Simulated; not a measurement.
# O2Na5SCo, PBE +U: a self-consistent calculation at fixed positions

Program: an electronic-structure code (development build), plane waves with its own PAW datasets. The cell is a known structure type with other elements put in, then strained and with its atoms displaced. It was generated, and needn't be a real material.

## Input

Lengths are in Å, energies in eV and positions fractional. Keys for the starting density, mixing and convergence are left out.

```yaml
crystal:
  lattice:
    - [4.613029, 0.079474, 0.014328]
    - [0.079474, 4.608676, 0.071157]
    - [0.025459, 0.126436, 8.20538]
  atoms:
    - { symbol: O, position: [0.026265, 0.998244, 0.211252] }
    - { symbol: O, position: [0.990943, 0.96481, 0.784723] }
    - { symbol: Na, position: [0.981444, 0.457013, 0.239802] }
    - { symbol: Na, position: [0.484928, 0.96643, 0.279445] }
    - { symbol: Na, position: [0.019431, 0.475674, 0.743283] }
    - { symbol: Na, position: [0.519946, 0.04572, 0.756122] }
    - { symbol: S, position: [0.491875, 0.493041, 0.507875] }
    - { symbol: Na, position: [0.985081, 0.997455, 0.511041] }
    - { symbol: Co, position: [0.95273, 0.010262, 0.980633] }
kpoints:
  mp_grid: { grid: [4, 4, 3], shift: [0.5, 0.0, 0.5] }
magnetization:
  spin_polarized: false
scf:
  occupations: { method: fermi_dirac, width: 0.1335 }
  lower_state_search: "off"
hamiltonian:
  pseudopotentials: { kind: paw }
  xc: pbe
  hubbard: { projectors: atomic, sites: [{ species: Co, l: d, u_eff: 4.97 }] }
basis:
  ecutwfc: 420
```

## Result

- Free energy: -14595.4192 eV per cell, -1621.7132 eV per atom (its zero depends on the PAW datasets)
- Energy extrapolated to zero smearing: -14595.4083 eV per cell
- Valence electrons: 80
- k-points at the start of the run: 24
- Spin: not polarised

Electrons near each atom are the smooth valence density's integral over a sphere (radii in Å: O 0.95, Na 1.40, S 1.32, Co 1.39). The spheres may overlap, only waves up to 11 Å⁻¹ are summed, and the values aren't ionic charges.

| Atom | Electrons |
|---|---|
| O 1 | 5.61 |
| O 2 | 5.78 |
| Na 3 | 8.39 |
| Na 4 | 8.36 |
| Na 5 | 8.37 |
| Na 6 | 8.39 |
| S 7 | 5.25 |
| Na 8 | 8.34 |
| Co 9 | 17.46 |

Eigenvalues of the Hubbard occupation matrices (for one spin):

- Co 9 3d: 0.25 0.80 0.98 0.98 0.99

Long-wave Fourier components of the smooth valence density, as its integral over the cell times exp(-iG·r), in electrons:

| h k l | d, Å | Re | Im |
|---|---|---|---|
| 0 0 1 | 8.202 | 3.80 | 2.97 |
| 1 0 0 | 4.611 | 28.3 | 4.42 |
| 0 1 0 | 4.605 | 28.6 | -3.53 |
| 0 0 2 | 4.101 | -13.2 | 3.46 |
| 0 1 1 | 4.069 | 13.8 | 0.63 |
| 1 0 1 | 4.029 | 12.3 | 5.71 |
| 1 0 -1 | 4.010 | 15.4 | 1.87 |
| 0 1 -1 | 3.964 | 9.97 | -2.69 |
| 1 1 0 | 3.316 | 5.80 | 2.48 |
| 1 -1 0 | 3.204 | 4.43 | 6.12 |
| 0 1 2 | 3.110 | 7.55 | 8.06 |
| 1 1 1 | 3.102 | -3.83 | 3.94 |
| 1 0 2 | 3.073 | 5.86 | 2.14 |
| 1 0 -2 | 3.056 | 8.15 | 6.59 |

This state isn't known to be the ground state.
